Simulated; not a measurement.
# Cu4Yb4Ge4, PBE: a self-consistent calculation at fixed positions

Program: an electronic-structure code (development build), plane waves with its own PAW datasets. The cell is disordered. It was generated, and needn't be a real material.

## Input

Lengths are in Å, energies in eV and positions fractional. Keys for the starting density, mixing and convergence are left out.

```yaml
crystal:
  lattice:
    - [6.333156, -0.330154, 0.148532]
    - [0.10995, 5.951275, -0.827561]
    - [0.467848, -0.005134, 6.397051]
  atoms:
    - { symbol: Cu, position: [0.398747, 0.636466, 0.424577] }
    - { symbol: Cu, position: [0.623156, 0.20678, 0.770971] }
    - { symbol: Cu, position: [0.394805, 0.471378, 0.037969] }
    - { symbol: Cu, position: [0.159933, 0.170989, 0.745962] }
    - { symbol: Yb, position: [0.843188, 0.524779, 0.065542] }
    - { symbol: Yb, position: [0.913209, 0.498453, 0.558139] }
    - { symbol: Yb, position: [0.590742, 0.05652, 0.277133] }
    - { symbol: Yb, position: [0.114081, 0.132306, 0.189764] }
    - { symbol: Ge, position: [0.841303, 0.931133, 0.899793] }
    - { symbol: Ge, position: [0.550565, 0.704816, 0.771903] }
    - { symbol: Ge, position: [0.897195, 0.958139, 0.532317] }
    - { symbol: Ge, position: [0.181699, 0.761918, 0.877013] }
kpoints:
  mp_grid: { grid: [3, 3, 3], shift: [0.5, 0.0, 0.5] }
magnetization:
  spin_polarized: false
scf:
  occupations: { method: fermi_dirac }
  lower_state_search: "off"
hamiltonian:
  pseudopotentials: { kind: paw }
  xc: pbe
basis:
  ecutwfc: 420
```

## Result

- Free energy: -98859.2240 eV per cell, -8238.2687 eV per atom (its zero depends on the PAW datasets)
- Energy extrapolated to zero smearing: -98859.0118 eV per cell
- Valence electrons: 228
- k-points at the start of the run: 14
- Spin: not polarised

Electrons near each atom are the smooth valence density's integral over a sphere (radii in Å: Cu 1.40, Yb 1.40, Ge 1.40). The spheres may overlap, only waves up to 11 Å⁻¹ are summed, and the values aren't ionic charges.

| Atom | Electrons |
|---|---|
| Cu 1 | 18.30 |
| Cu 2 | 18.48 |
| Cu 3 | 18.54 |
| Cu 4 | 18.41 |
| Yb 5 | 22.14 |
| Yb 6 | 22.19 |
| Yb 7 | 22.07 |
| Yb 8 | 22.21 |
| Ge 9 | 13.48 |
| Ge 10 | 13.17 |
| Ge 11 | 13.21 |
| Ge 12 | 13.17 |

Long-wave Fourier components of the smooth valence density, as the integral over the cell of the density times exp(-iG·r), in electrons:

| h k l | d, Å | Re | Im |
|---|---|---|---|
| 0 0 1 | 6.327 | 15.9 | 12.2 |
| 1 0 0 | 6.312 | 7.32 | 13.3 |
| 0 1 0 | 5.951 | -2.94 | -9.39 |
| 1 0 1 | 4.690 | -8.64 | 2.18 |
| 0 1 -1 | 4.658 | 0.24 | -3.49 |
| 1 -1 0 | 4.382 | 10.5 | 10.1 |
| 1 1 0 | 4.280 | 5.26 | -6.81 |
| 1 0 -1 | 4.276 | 4.18 | -14.7 |
| 0 1 1 | 4.071 | -11.0 | -8.76 |
| 1 -1 1 | 3.913 | 28.9 | -13.3 |
| 1 1 -1 | 3.602 | 7.86 | -3.11 |
| 1 1 1 | 3.490 | 1.66 | 14.2 |
| 1 -1 -1 | 3.356 | 9.88 | -18.7 |
| 0 0 2 | 3.163 | -8.42 | -3.12 |

This state isn't known to be the ground state.
